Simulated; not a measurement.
# Ag3Ca3As3, r2SCAN: a self-consistent calculation at fixed positions

Program: an electronic-structure code (development build), plane waves with its own PAW datasets. The cell is strained, with displaced atoms. It was generated, and needn't be a real material.

## Input

Lengths are in Å, energies in eV and positions fractional. Keys for the starting density, mixing and convergence are left out.

```yaml
crystal:
  lattice:
    - [7.520007, 0.14478, 0.113647]
    - [-3.63462, 6.005008, -0.062366]
    - [0.067361, -0.003793, 4.106366]
  atoms:
    - { symbol: Ag, position: [0.231184, 0.919427, 0.033307] }
    - { symbol: Ag, position: [0.788923, 0.765024, 0.974828] }
    - { symbol: Ag, position: [0.007977, 0.262174, 0.052294] }
    - { symbol: Ca, position: [0.556596, 0.006057, 0.495331] }
    - { symbol: Ca, position: [0.383007, 0.38157, 0.450196] }
    - { symbol: Ca, position: [0.017179, 0.615491, 0.410992] }
    - { symbol: As, position: [0.295827, 0.650544, 0.065975] }
    - { symbol: As, position: [0.600054, 0.315236, 0.992114] }
    - { symbol: As, position: [0.999263, 0.05929, 0.460627] }
kpoints:
  mp_grid: { grid: [3, 3, 5], shift: [0.5, 0.5, 0.0] }
magnetization:
  spin_polarized: false
scf:
  occupations: { method: fermi_dirac, width: 0.0275 }
  lower_state_search: "off"
hamiltonian:
  pseudopotentials: { kind: paw }
  xc: r2scan
basis:
  ecutwfc: 500
```

## Result

- Free energy: -42873.6433 eV per cell, -4763.7381 eV per atom (its zero depends on the PAW datasets)
- Energy extrapolated to zero smearing: -42873.6433 eV per cell
- Valence electrons: 132
- k-points at the start of the run: 23
- Spin: not polarised

Electrons near each atom are the smooth valence density's integral over a sphere (radii in Å: Ag 1.40, Ca 1.40, As 1.40). The spheres may overlap, only waves up to 11 Å⁻¹ are summed, and the values aren't ionic charges.

| Atom | Electrons |
|---|---|
| Ag 1 | 18.47 |
| Ag 2 | 18.04 |
| Ag 3 | 18.42 |
| Ca 4 | 8.50 |
| Ca 5 | 8.65 |
| Ca 6 | 8.77 |
| As 7 | 14.70 |
| As 8 | 14.23 |
| As 9 | 14.47 |

Long-wave Fourier components of the smooth valence density, as the integral over the cell of the density times exp(-iG·r), in electrons:

| h k l | d, Å | Re | Im |
|---|---|---|---|
| 1 0 0 | 6.507 | 16.3 | -9.90 |
| 1 -1 0 | 6.278 | 4.96 | -1.17 |
| 0 1 0 | 6.074 | 10.3 | 1.43 |
| 0 0 1 | 4.105 | 35.7 | -19.0 |
| 2 -1 0 | 3.756 | 16.7 | 36.1 |
| 1 1 0 | 3.625 | 14.5 | -1.57 |
| 1 0 1 | 3.513 | -11.1 | -9.60 |
| 1 -2 0 | 3.506 | -4.50 | -1.77 |
| 1 -1 1 | 3.480 | -0.95 | -2.54 |
| 1 0 -1 | 3.432 | 11.8 | 6.25 |
| 0 1 -1 | 3.405 | -4.86 | 8.19 |
| 0 1 1 | 3.397 | -7.21 | 11.5 |
| 1 -1 -1 | 3.393 | -11.5 | -11.3 |
| 2 0 0 | 3.253 | 4.47 | -1.74 |

This state isn't known to be the ground state.
